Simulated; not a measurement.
# TlCa, a composed functional: a self-consistent calculation at fixed positions

Program: an electronic-structure code (development build), plane waves with its own PAW datasets. The cell is a known structure type with other elements put in, at an estimated volume. It was generated, and needn't be a real material.

## Input

Lengths are in Å, energies in eV and positions fractional. Keys for the starting density, mixing and convergence are left out.

```yaml
crystal:
  lattice:
    - [3.78036, 0.0, 0.0]
    - [0.0, 3.78036, 0.0]
    - [0.0, 0.0, 3.78036]
  atoms:
    - { symbol: Tl, position: [0.5, 0.5, 0.5] }
    - { symbol: Ca, position: [0.0, 0.0, 0.0] }
kpoints:
  mp_grid: { grid: [5, 5, 5], shift: [0.0, 0.0, 0.0] }
magnetization:
  spin_polarized: false
scf:
  occupations: { method: fermi_dirac }
  lower_state_search: "off"
hamiltonian:
  pseudopotentials: { kind: paw }
  xc: { exchange: { rpw86: 0.34, pbe: 0.66 }, correlation: vwn5 }
basis:
  ecutwfc: 420
```

## Result

- Free energy: -13414.3714 eV per cell, -6707.1857 eV per atom (its zero depends on the PAW datasets)
- Energy extrapolated to zero smearing: -13414.3406 eV per cell
- Valence electrons: 23
- k-points at the start of the run: 10
- Spin: not polarised

Electrons near each atom are the smooth valence density's integral over a sphere (radii in Å: Tl 1.40, Ca 1.40). The spheres may overlap, only waves up to 11 Å⁻¹ are summed, and the values aren't ionic charges.

| Atom | Electrons |
|---|---|
| Tl 1 | 11.43 |
| Ca 2 | 8.49 |

Long-wave Fourier components of the smooth valence density, as its integral over the cell times exp(-iG·r), in electrons:

| h k l | d, Å | Re | Im |
|---|---|---|---|
| 0 0 1 | 3.780 | -1.97 | 0.00 |
| 0 1 0 | 3.780 | -1.97 | 0.00 |
| 1 0 0 | 3.780 | -1.97 | 0.00 |
| 0 1 1 | 2.673 | 11.1 | 0.00 |
| 0 1 -1 | 2.673 | 11.1 | 0.00 |
| 1 0 1 | 2.673 | 11.1 | 0.00 |
| 1 0 -1 | 2.673 | 11.1 | 0.00 |
| 1 1 0 | 2.673 | 11.1 | 0.00 |
| 1 -1 0 | 2.673 | 11.1 | 0.00 |
| 1 1 1 | 2.183 | -0.25 | 0.00 |
| 1 1 -1 | 2.183 | -0.25 | 0.00 |
| 1 -1 1 | 2.183 | -0.25 | 0.00 |
| 1 -1 -1 | 2.183 | -0.25 | 0.00 |
| 0 0 2 | 1.890 | 6.66 | 0.00 |

This state isn't known to be the ground state.
